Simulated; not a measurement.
# Tl4Se4, PBE0: a self-consistent calculation at fixed positions

Program: an electronic-structure code (development build), plane waves with its own PAW datasets. The cell is strained, with displaced atoms. It was generated, and needn't be a real material.

## Input

Lengths are in Å, energies in eV and positions fractional. Keys for the starting density, mixing and convergence are left out.

```yaml
crystal:
  lattice:
    - [-3.933067, 3.922474, 3.396554]
    - [3.944297, -3.93138, 3.41972]
    - [3.934813, 3.933126, -3.4068]
  atoms:
    - { symbol: Tl, position: [0.221921, 0.230839, 0.974344] }
    - { symbol: Tl, position: [0.773876, 0.74898, 0.031659] }
    - { symbol: Tl, position: [0.727954, 0.199023, 0.489825] }
    - { symbol: Tl, position: [0.28645, 0.797934, 0.482705] }
    - { symbol: Se, position: [0.67006, 0.200808, 0.854807] }
    - { symbol: Se, position: [0.143259, 0.288113, 0.4719] }
    - { symbol: Se, position: [0.271959, 0.783903, 0.097583] }
    - { symbol: Se, position: [0.805605, 0.638074, 0.495119] }
kpoints:
  mp_grid: { grid: [2, 2, 2], shift: [0, 0, 0] }
magnetization:
  spin_polarized: false
scf:
  occupations: { method: gaussian, width: 0.1476 }
hamiltonian:
  pseudopotentials: { kind: paw }
  xc: pbe0
basis:
  ecutwfc: 420
```

## Result

The hybrid ran on the mesh above. Its free energy and density were then corrected to a 4×4×3 mesh, by adding the change that a PBE run showed between the two meshes.

- Free energy: -67661.4144 eV per cell, -8457.6768 eV per atom (its zero depends on the PAW datasets)
- Valence electrons: 116
- k-points at the start of the run: 8
- Spin: not polarised

Electrons near each atom are the smooth valence density's integral over a sphere (radii in Å: Tl 1.40, Se 1.40). The spheres may overlap, only waves up to 11 Å⁻¹ are summed, and the values aren't ionic charges.

| Atom | Electrons |
|---|---|
| Tl 1 | 11.15 |
| Tl 2 | 11.22 |
| Tl 3 | 11.45 |
| Tl 4 | 11.38 |
| Se 5 | 15.09 |
| Se 6 | 14.98 |
| Se 7 | 15.05 |
| Se 8 | 14.96 |

Long-wave Fourier components of the smooth valence density, as its integral over the cell times exp(-iG·r), in electrons:

| h k l | d, Å | Re | Im |
|---|---|---|---|
| 0 0 1 | 5.564 | -8.08 | -2.06 |
| 1 -1 0 | 5.562 | -12.1 | -4.78 |
| 0 1 0 | 5.163 | 2.20 | -2.42 |
| 0 1 -1 | 5.155 | -8.05 | 3.52 |
| 1 0 -1 | 5.147 | 3.85 | -0.83 |
| 1 0 0 | 5.142 | 4.42 | 0.83 |
| 1 -1 -1 | 3.939 | 0.10 | 0.04 |
| 1 -1 1 | 3.928 | 5.05 | -5.73 |
| 1 1 -1 | 3.408 | 16.8 | 8.75 |
| 1 -2 0 | 3.134 | -32.6 | 6.70 |
| 0 1 1 | 3.131 | 26.3 | 6.38 |
| 1 -2 1 | 3.129 | 36.6 | -1.08 |
| 1 0 -2 | 3.127 | 22.8 | -2.24 |
| 0 1 -2 | 3.126 | -32.9 | 3.78 |

This state isn't known to be the ground state.
